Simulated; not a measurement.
# N2Ti2I, PBE0: a self-consistent calculation at fixed positions

Program: an electronic-structure code (development build), plane waves with its own PAW datasets. The cell is a crystal's, with a point defect. It was generated, and needn't be a real material.

## Input

Lengths are in Å, energies in eV and positions fractional. Keys for the starting density, mixing and convergence are left out.

```yaml
crystal:
  lattice:
    - [3.966868, -0.009723, -0.104186]
    - [-0.008672, 3.558036, -0.033823]
    - [-0.236738, -0.086169, 8.917424]
  atoms:
    - { symbol: "N", position: [0.988052, 0.993771, 0.981402], spin: 0.0 }
    - { symbol: "N", position: [0.498195, 0.436096, 0.03765], spin: 0.0 }
    - { symbol: Ti, position: [0.998449, 0.499771, 0.108815], spin: 1.0 }
    - { symbol: Ti, position: [0.483361, 0.969554, 0.914167], spin: 1.0 }
    - { symbol: I, position: [0.437655, 0.491823, 0.65168], spin: 0.0 }
kpoints:
  mp_grid: { grid: [5, 5, 2], shift: [0, 0, 0] }
magnetization:
  spin_polarized: true
scf:
  occupations: { method: fermi_dirac, width: 0.0206 }
hamiltonian:
  pseudopotentials: { kind: paw }
  xc: pbe0
basis:
  ecutwfc: 420
```

## Result

- Free energy: -13287.4918 eV per cell, -2657.4984 eV per atom (its zero depends on the PAW datasets)
- Energy extrapolated to zero smearing: -13287.4918 eV per cell
- Valence electrons: 51
- k-points at the start of the run: 26
- Spin: collinear
- Total spin moment of the cell: about 1.0 μB

Electrons near each atom are the smooth valence density's integral over a sphere (radii in Å: N 1.02, Ti 1.40, I 1.40). The spheres may overlap, only waves up to 11 Å⁻¹ are summed, and the values aren't ionic charges. The spin moments are the program's own, from other spheres that don't overlap.

| Atom | Electrons | Spin moment, μB |
|---|---|---|
| N 1 | 4.92 | -0.04 |
| N 2 | 4.94 | -0.04 |
| Ti 3 | 11.02 | 0.63 |
| Ti 4 | 11.05 | 0.01 |
| I 5 | 15.13 | 0.00 |

Long-wave Fourier components of the smooth valence density, as its integral over the cell times exp(-iG·r), in electrons:

| h k l | d, Å | Re | Im |
|---|---|---|---|
| 0 0 1 | 8.907 | 18.4 | 11.2 |
| 0 0 2 | 4.453 | 10.1 | -14.4 |
| 1 0 0 | 3.963 | -11.3 | -5.22 |
| 1 0 -1 | 3.694 | 1.70 | 19.0 |
| 0 1 0 | 3.558 | -11.6 | -0.49 |
| 1 0 1 | 3.551 | 9.71 | -14.2 |
| 0 1 -1 | 3.326 | 7.83 | -0.77 |
| 0 1 1 | 3.282 | 6.38 | 1.31 |
| 1 0 -2 | 3.041 | 4.63 | 3.23 |
| 0 0 3 | 2.969 | 12.1 | 2.19 |
| 1 0 2 | 2.886 | -1.34 | -0.89 |
| 0 1 -2 | 2.806 | 7.67 | -23.9 |
| 0 1 2 | 2.754 | 3.14 | 23.0 |
| 1 -1 0 | 2.655 | 1.53 | 2.41 |

This state isn't known to be the ground state. A hybrid can settle in a wrong state on a partly filled d or f shell, so these values are doubtful.
